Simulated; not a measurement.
# Ni2S2, PBE: a self-consistent calculation at fixed positions

Program: an electronic-structure code (development build), plane waves with its own PAW datasets. The cell is a known structure type with other elements put in, at an estimated volume. It was generated, and needn't be a real material.

## Input

Lengths are in Å, energies in eV and positions fractional. Keys for the starting density, mixing and convergence are left out.

```yaml
crystal:
  lattice:
    - [5.04788219, 2.52394109, 2.52394109]
    - [2.52394109, 5.04788219, 2.52394109]
    - [2.52394109, 2.52394109, 5.04788219]
  atoms:
    - { symbol: Ni, position: [0.0, 0.0, 0.0], spin: 2.0 }
    - { symbol: Ni, position: [0.5, 0.5, 0.5], spin: 2.0 }
    - { symbol: S, position: [0.25, 0.25, 0.25] }
    - { symbol: S, position: [0.75, 0.75, 0.75] }
kpoints:
  mp_grid: { grid: [6, 6, 6], shift: [0.5, 0.5, 0.5] }
magnetization:
  spin_polarized: true
scf:
  occupations: { method: fermi_dirac }
hamiltonian:
  pseudopotentials: { kind: paw }
  xc: pbe
basis:
  ecutwfc: 420
```

## Result

- Free energy: -13483.8998 eV per cell, -3370.9749 eV per atom (its zero depends on the PAW datasets)
- Energy extrapolated to zero smearing: -13483.8681 eV per cell
- Valence electrons: 48
- k-points at the start of the run: 108 (the crystal's symmetry wasn't imposed)
- Spin: collinear
- Total spin moment of the cell: about 0.0 μB

Electrons near each atom are the smooth valence density's integral over a sphere (radii in Å: Ni 1.38, S 1.32). The spheres may overlap, only waves up to 11 Å⁻¹ are summed, and the values aren't ionic charges. The spin moments are the program's own, from other spheres that don't overlap.

| Atom | Electrons | Spin moment, μB |
|---|---|---|
| Ni 1 | 17.27 | -0.93 |
| Ni 2 | 17.27 | 0.93 |
| S 3 | 5.28 | 0.00 |
| S 4 | 5.28 | 0.00 |

Long-wave Fourier components of the smooth valence density, as the integral over the cell of the density times exp(-iG·r), in electrons:

| h k l | d, Å | Re | Im |
|---|---|---|---|
| 1 1 0 | 2.914 | 21.8 | 0.00 |
| 0 1 1 | 2.914 | 21.8 | 0.00 |
| 1 0 1 | 2.914 | 21.8 | 0.00 |
| 2 2 2 | 2.914 | 21.8 | 0.00 |
| 1 1 2 | 2.524 | 28.2 | 0.00 |
| 1 2 1 | 2.524 | 28.2 | 0.00 |
| 2 1 1 | 2.524 | 28.2 | 0.00 |
| 1 0 -1 | 1.785 | 19.8 | 0.00 |
| 0 1 -1 | 1.785 | 19.8 | 0.00 |
| 1 -1 0 | 1.785 | 19.8 | 0.00 |
| 3 2 3 | 1.785 | 19.8 | 0.00 |
| 3 3 2 | 1.785 | 19.8 | 0.00 |
| 2 3 3 | 1.785 | 19.8 | 0.00 |
| 0 0 2 | 1.522 | 16.0 | 0.00 |

This state isn't known to be the ground state.
